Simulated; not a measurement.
# F12VHfPtMn, PBE: a self-consistent calculation at fixed positions

Program: an electronic-structure code (development build), plane waves with its own PAW datasets. The cell is a stack of two films. It was generated, and needn't be a real material.

## Input

Lengths are in Å, energies in eV and positions fractional. Keys for the starting density, mixing and convergence are left out.

```yaml
crystal:
  lattice:
    - [5.150835, 0.118213, -0.145384]
    - [-2.466924, 4.99509, 0.091949]
    - [-0.249139, 0.035956, 9.353214]
  atoms:
    - { symbol: F, position: [0.099652, 0.382796, 0.067218] }
    - { symbol: F, position: [0.780314, 0.732759, 0.329599] }
    - { symbol: F, position: [0.751731, 0.213757, 0.3222] }
    - { symbol: F, position: [0.097638, 0.890023, 0.070865] }
    - { symbol: F, position: [0.267759, 0.24167, 0.319132] }
    - { symbol: F, position: [0.585036, 0.88399, 0.067659] }
    - { symbol: V, position: [0.594031, 0.40379, 0.454877], spin: 2.0 }
    - { symbol: Hf, position: [0.930392, 0.072887, 0.187846] }
    - { symbol: F, position: [0.352112, 0.472252, 0.829119] }
    - { symbol: F, position: [0.810013, 0.558317, 0.669028] }
    - { symbol: F, position: [0.379612, 0.636605, 0.574001] }
    - { symbol: F, position: [0.887585, 0.083995, 0.621647] }
    - { symbol: F, position: [0.429953, 0.983886, 0.779132] }
    - { symbol: F, position: [0.887714, 0.920602, 0.878929] }
    - { symbol: Pt, position: [0.624645, 0.767295, 0.722226] }
    - { symbol: Mn, position: [0.318073, 0.15752, 0.947247], spin: -4.5 }
kpoints:
  mp_grid: { grid: [4, 4, 2], shift: [0.5, 0.5, 0.0] }
magnetization:
  spin_polarized: true
scf:
  occupations: { method: fermi_dirac }
hamiltonian:
  pseudopotentials: { kind: paw }
  xc: pbe
basis:
  ecutwfc: 420
```

## Result

- Free energy: -44758.6951 eV per cell, -2797.4184 eV per atom (its zero depends on the PAW datasets)
- Energy extrapolated to zero smearing: -44758.6781 eV per cell
- Valence electrons: 156
- k-points at the start of the run: 16
- Spin: collinear
- Total spin moment of the cell: about -2.0 μB

Electrons near each atom are the smooth valence density's integral over a sphere (radii in Å: F 0.96, V 1.40, Hf 1.40, Pt 1.40, Mn 1.40). The spheres may overlap, only waves up to 11 Å⁻¹ are summed, and the values aren't ionic charges. The spin moments are the program's own, from other spheres that don't overlap.

| Atom | Electrons | Spin moment, μB |
|---|---|---|
| F 1 | 6.74 | -0.03 |
| F 2 | 6.72 | 0.01 |
| F 3 | 6.78 | 0.01 |
| F 4 | 6.82 | -0.05 |
| F 5 | 6.80 | 0.01 |
| F 6 | 6.74 | -0.01 |
| V 7 | 11.99 | 2.11 |
| Hf 8 | 24.72 | 0.01 |
| F 9 | 6.75 | -0.03 |
| F 10 | 6.73 | 0.00 |
| F 11 | 6.83 | -0.01 |
| F 12 | 6.66 | 0.00 |
| F 13 | 6.72 | -0.03 |
| F 14 | 6.79 | -0.04 |
| Pt 15 | 18.07 | -0.01 |
| Mn 16 | 14.32 | -3.78 |

Long-wave Fourier components of the smooth valence density, as its integral over the cell times exp(-iG·r), in electrons:

| h k l | d, Å | Re | Im |
|---|---|---|---|
| 0 0 1 | 9.342 | 12.7 | -0.54 |
| 0 1 0 | 5.050 | 26.5 | -7.35 |
| 0 0 2 | 4.671 | -17.3 | -8.70 |
| 1 0 0 | 4.667 | -0.94 | 17.5 |
| 1 -1 0 | 4.501 | 43.1 | 21.7 |
| 0 1 1 | 4.460 | 2.16 | -18.4 |
| 0 1 -1 | 4.425 | 57.7 | 7.78 |
| 1 0 -1 | 4.253 | 10.3 | 7.88 |
| 1 -1 -1 | 4.141 | 3.59 | 9.32 |
| 1 0 1 | 4.101 | 21.6 | -52.5 |
| 1 -1 1 | 3.974 | 8.27 | 1.81 |
| 0 1 2 | 3.446 | 0.14 | -19.0 |
| 0 1 -2 | 3.413 | -27.2 | 1.76 |
| 1 0 -2 | 3.380 | -17.8 | -0.28 |

This state isn't known to be the ground state.
